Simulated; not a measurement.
# Eu2Cd2, PBE +U: a self-consistent calculation at fixed positions

Program: an electronic-structure code (development build), plane waves with its own PAW datasets. The cell is a known structure type with other elements put in, at an estimated volume. It was generated, and needn't be a real material.

## Input

Lengths are in Å, energies in eV and positions fractional. Keys for the starting density, mixing and convergence are left out.

```yaml
crystal:
  lattice:
    - [3.8669039, 3.8669039, 0.0]
    - [0.0, 3.8669039, 3.8669039]
    - [3.8669039, 0.0, 3.8669039]
  atoms:
    - { symbol: Eu, position: [0.25, 0.25, 0.25], spin: 7.0 }
    - { symbol: Eu, position: [0.75, 0.75, 0.75], spin: 7.0 }
    - { symbol: Cd, position: [0.0, 0.0, 0.0] }
    - { symbol: Cd, position: [0.5, 0.5, 0.5] }
kpoints:
  mp_grid: { grid: [4, 4, 4], shift: [0.0, 0.0, 0.0] }
magnetization:
  spin_polarized: true
scf:
  occupations: { method: fermi_dirac, width: 0.0165 }
hamiltonian:
  pseudopotentials: { kind: paw }
  xc: pbe
  hubbard:
    projectors: all-electron-ortho-atomic
    sites: [{ species: Eu, l: f, u_eff: 5.27 }]
basis:
  ecutwfc: 420
```

## Result

- Free energy: -34042.7231 eV per cell, -8510.6808 eV per atom (its zero depends on the PAW datasets)
- Energy extrapolated to zero smearing: -34042.7209 eV per cell
- Valence electrons: 74
- k-points at the start of the run: 8
- Spin: collinear
- Total spin moment of the cell: about 14.7 μB

Electrons near each atom are the smooth valence density's integral over a sphere (radii in Å: Eu 1.40, Cd 1.40). The spheres may overlap, only waves up to 11 Å⁻¹ are summed, and the values aren't ionic charges. The spin moments are the program's own, from other spheres that don't overlap.

| Atom | Electrons | Spin moment, μB |
|---|---|---|
| Eu 1 | 14.88 | 7.00 |
| Eu 2 | 14.88 | 7.00 |
| Cd 3 | 18.77 | 0.06 |
| Cd 4 | 18.77 | 0.06 |

Long-wave Fourier components of the smooth valence density, as its integral over the cell times exp(-iG·r), in electrons:

| h k l | d, Å | Re | Im |
|---|---|---|---|
| 0 1 1 | 3.867 | 7.59 | 0.00 |
| 1 0 1 | 3.867 | 7.59 | 0.00 |
| 1 1 0 | 3.867 | 7.59 | 0.00 |
| 1 2 1 | 2.734 | 43.1 | 0.00 |
| 2 1 1 | 2.734 | 43.1 | 0.00 |
| 0 1 -1 | 2.734 | 43.1 | 0.00 |
| 1 0 -1 | 2.734 | 43.1 | 0.00 |
| 1 1 2 | 2.734 | 43.1 | 0.00 |
| 1 -1 0 | 2.734 | 43.1 | 0.00 |
| 0 0 2 | 2.233 | 6.39 | 0.00 |
| 0 2 0 | 2.233 | 6.39 | 0.00 |
| 2 0 0 | 2.233 | 6.39 | 0.00 |
| 2 2 2 | 2.233 | 6.39 | 0.00 |
| 0 2 2 | 1.933 | 29.1 | 0.00 |

This state isn't known to be the ground state.
